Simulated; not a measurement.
# LaPb2, PBE with spin-orbit coupling: a self-consistent calculation at fixed positions

Program: an electronic-structure code (development build), plane waves with its own PAW datasets. The cell is a known structure type with other elements put in, at an estimated volume. It was generated, and needn't be a real material.

## Input

Lengths are in Å, energies in eV and positions fractional. Keys for the starting density, mixing and convergence are left out.

```yaml
crystal:
  lattice:
    - [0.0, 3.834328, 0.0]
    - [3.834328, 0.0, 0.0]
    - [1.917164, 1.917164, -6.786971]
  atoms:
    - { symbol: La, position: [0.0, 0.0, 0.0] }
    - { symbol: Pb, position: [0.333, 0.333, 0.334] }
    - { symbol: Pb, position: [0.667, 0.667, 0.666] }
kpoints:
  mp_grid: { grid: [5, 5, 3], shift: [0.5, 0.5, 0.5] }
magnetization:
  noncollinear: true
  spin_orbit: true
scf:
  occupations: { method: fermi_dirac }
hamiltonian:
  pseudopotentials: { kind: paw_fr }
  xc: pbe
basis:
  ecutwfc: 420
```

## Result

- Free energy: -30146.3704 eV per cell, -10048.7901 eV per atom (its zero depends on the PAW datasets)
- Energy extrapolated to zero smearing: -30146.3152 eV per cell
- Valence electrons: 39
- k-points at the start of the run: 24
- Spin: spinor wavefunctions, with every site's spin moment under 0.01 μB

Electrons near each atom are the smooth valence density's integral over a sphere (radii in Å: La 1.40, Pb 1.40). The spheres may overlap, only waves up to 11 Å⁻¹ are summed, and the values aren't ionic charges.

| Atom | Electrons |
|---|---|
| La 1 | 8.20 |
| Pb 2 | 12.03 |
| Pb 3 | 12.03 |

Long-wave Fourier components of the smooth valence density, as its integral over the cell times exp(-iG·r), in electrons:

| h k l | d, Å | Re | Im |
|---|---|---|---|
| 0 0 1 | 6.787 | -3.53 | 0.00 |
| 0 1 0 | 3.690 | -3.69 | 0.00 |
| 0 1 1 | 3.690 | -3.69 | 0.00 |
| 1 0 0 | 3.690 | -3.69 | 0.00 |
| 1 0 1 | 3.690 | -3.69 | 0.00 |
| 0 0 2 | 3.393 | -3.43 | 0.00 |
| 0 1 2 | 2.925 | 18.3 | 0.00 |
| 0 1 -1 | 2.925 | 18.3 | 0.00 |
| 1 0 2 | 2.925 | 18.3 | 0.00 |
| 1 0 -1 | 2.925 | 18.3 | 0.00 |
| 1 1 1 | 2.711 | 16.5 | 0.00 |
| 1 -1 0 | 2.711 | 16.5 | 0.00 |
| 1 1 0 | 2.518 | -3.31 | 0.00 |
| 1 1 2 | 2.518 | -3.31 | 0.00 |

This state isn't known to be the ground state.
